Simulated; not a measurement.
# Ir2B4, PBE: a self-consistent calculation at fixed positions

Program: an electronic-structure code (development build), plane waves with its own PAW datasets. The cell is a known structure type with other elements put in, then strained and with its atoms displaced. It was generated, and needn't be a real material.

## Input

Lengths are in Å, energies in eV and positions fractional. Keys for the starting density, mixing and convergence are left out.

```yaml
crystal:
  lattice:
    - [4.767513, -0.057484, 0.081481]
    - [-0.035247, 2.933874, 0.01424]
    - [0.071253, 0.020309, 4.053298]
  atoms:
    - { symbol: Ir, position: [0.253367, 0.234539, 0.169185], spin: 1, spin_axis: [0.84652, 0.41816, 0.32945] }
    - { symbol: Ir, position: [0.727776, 0.827823, 0.821894], spin: 1, spin_axis: [-0.36149, -0.50432, 0.78421] }
    - { symbol: B, position: [0.083248, 0.329906, 0.603625] }
    - { symbol: B, position: [0.423067, 0.312691, 0.597948] }
    - { symbol: B, position: [0.580869, 0.771997, 0.365577] }
    - { symbol: B, position: [0.948549, 0.795894, 0.390175] }
kpoints:
  mp_grid: { grid: [4, 6, 5], shift: [0.5, 0.5, 0.0] }
magnetization:
  noncollinear: true
  spin_orbit: false
scf:
  occupations: { method: fermi_dirac, width: 0.0136 }
hamiltonian:
  pseudopotentials: { kind: paw }
  xc: pbe
basis:
  ecutwfc: 420
```

## Result

- Free energy: -24493.1052 eV per cell, -4082.1842 eV per atom (its zero depends on the PAW datasets)
- Energy extrapolated to zero smearing: -24493.1044 eV per cell
- Valence electrons: 46
- k-points at the start of the run: 60
- Spin: spinor wavefunctions, with every site's spin moment under 0.01 μB

Electrons near each atom are the smooth valence density's integral over a sphere (radii in Å: Ir 1.40, B 1.15). The spheres may overlap, only waves up to 11 Å⁻¹ are summed, and the values aren't ionic charges.

| Atom | Electrons |
|---|---|
| Ir 1 | 16.61 |
| Ir 2 | 16.44 |
| B 3 | 3.63 |
| B 4 | 3.65 |
| B 5 | 3.47 |
| B 6 | 3.55 |

Long-wave Fourier components of the smooth valence density, as its integral over the cell times exp(-iG·r), in electrons:

| h k l | d, Å | Re | Im |
|---|---|---|---|
| 1 0 0 | 4.764 | -2.03 | -0.49 |
| 0 0 1 | 4.051 | 5.48 | -0.07 |
| 1 0 1 | 3.141 | -17.5 | -1.25 |
| 1 0 -1 | 3.035 | 15.2 | 0.80 |
| 0 1 0 | 2.933 | 4.90 | -0.90 |
| 1 -1 0 | 2.525 | 16.5 | 4.33 |
| 1 1 0 | 2.471 | -16.9 | 2.80 |
| 0 1 1 | 2.388 | -8.22 | 1.16 |
| 2 0 0 | 2.382 | -12.8 | -2.04 |
| 0 1 -1 | 2.364 | 12.6 | -2.46 |
| 1 -1 1 | 2.152 | 0.14 | 0.03 |
| 1 1 1 | 2.135 | -7.30 | 0.32 |
| 1 -1 -1 | 2.134 | 8.32 | 2.07 |
| 2 0 1 | 2.086 | -4.90 | -0.67 |

This state isn't known to be the ground state.
